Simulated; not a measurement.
# F8K2Au2, r2SCAN: a self-consistent calculation at fixed positions

Program: an electronic-structure code (development build), plane waves with its own PAW datasets. The cell is a slab in vacuum. It was generated, and needn't be a real material.

## Input

Lengths are in Å, energies in eV and positions fractional. Keys for the starting density, mixing and convergence are left out.

```yaml
crystal:
  lattice:
    - [5.96532, 0.0, 0.0]
    - [2.891903, 6.405893, 0.0]
    - [0.0, 0.0, 13.811902]
  atoms:
    - { symbol: F, position: [0.164296, 0.072846, 0.24606] }
    - { symbol: F, position: [0.407121, 0.843499, 0.059887] }
    - { symbol: F, position: [0.918497, 0.884746, 0.111704] }
    - { symbol: F, position: [0.620612, 0.153591, 0.316923] }
    - { symbol: F, position: [0.438109, 0.507762, 0.227069] }
    - { symbol: F, position: [0.698917, 0.274039, 0.041453] }
    - { symbol: F, position: [0.048186, 0.662697, 0.354102] }
    - { symbol: F, position: [0.96377, 0.414968, 0.152208] }
    - { symbol: K, position: [0.220694, 0.558979, 0.040575] }
    - { symbol: K, position: [0.623904, 0.789567, 0.239708] }
    - { symbol: Au, position: [0.939164, 0.176783, 0.133129] }
    - { symbol: Au, position: [0.342329, 0.408754, 0.332807] }
kpoints:
  mp_grid: { grid: [4, 3, 1], shift: [0.5, 0.0, 0.0] }
magnetization:
  spin_polarized: false
scf:
  occupations: { method: gaussian, width: 0.0105 }
  lower_state_search: "off"
hamiltonian:
  pseudopotentials: { kind: paw }
  xc: r2scan
basis:
  ecutwfc: 500
```

## Result

- Free energy: -35884.6918 eV per cell, -2990.3910 eV per atom (its zero depends on the PAW datasets)
- Energy extrapolated to zero smearing: -35884.6917 eV per cell
- Valence electrons: 112
- k-points at the start of the run: 6
- Spin: not polarised

Electrons near each atom are the smooth valence density's integral over a sphere (radii in Å: F 0.96, K 1.40, Au 1.40). The spheres may overlap, only waves up to 11 Å⁻¹ are summed, and the values aren't ionic charges.

| Atom | Electrons |
|---|---|
| F 1 | 6.69 |
| F 2 | 6.58 |
| F 3 | 6.67 |
| F 4 | 6.72 |
| F 5 | 6.75 |
| F 6 | 6.78 |
| F 7 | 6.69 |
| F 8 | 6.85 |
| K 9 | 7.83 |
| K 10 | 7.82 |
| Au 11 | 18.53 |
| Au 12 | 18.25 |

Long-wave Fourier components of the smooth valence density, as its integral over the cell times exp(-iG·r), in electrons:

| h k l | d, Å | Re | Im |
|---|---|---|---|
| 0 0 1 | 13.812 | 28.9 | -80.7 |
| 0 0 2 | 6.906 | -20.9 | -18.9 |
| 0 1 0 | 6.406 | -9.68 | -16.0 |
| 0 1 1 | 5.811 | -5.21 | 3.22 |
| 0 1 -1 | 5.811 | 21.2 | -9.73 |
| 1 0 0 | 5.437 | 5.59 | -7.51 |
| 1 1 0 | 5.378 | 17.2 | 13.1 |
| 1 0 1 | 5.059 | 7.05 | 5.63 |
| 1 0 -1 | 5.059 | 18.6 | 11.8 |
| 1 1 1 | 5.012 | 23.6 | -26.0 |
| 1 1 -1 | 5.012 | 6.36 | -9.09 |
| 0 1 2 | 4.697 | -2.15 | -9.02 |
| 0 1 -2 | 4.697 | 5.84 | 21.4 |
| 0 0 3 | 4.604 | 13.3 | -12.7 |

This state isn't known to be the ground state.
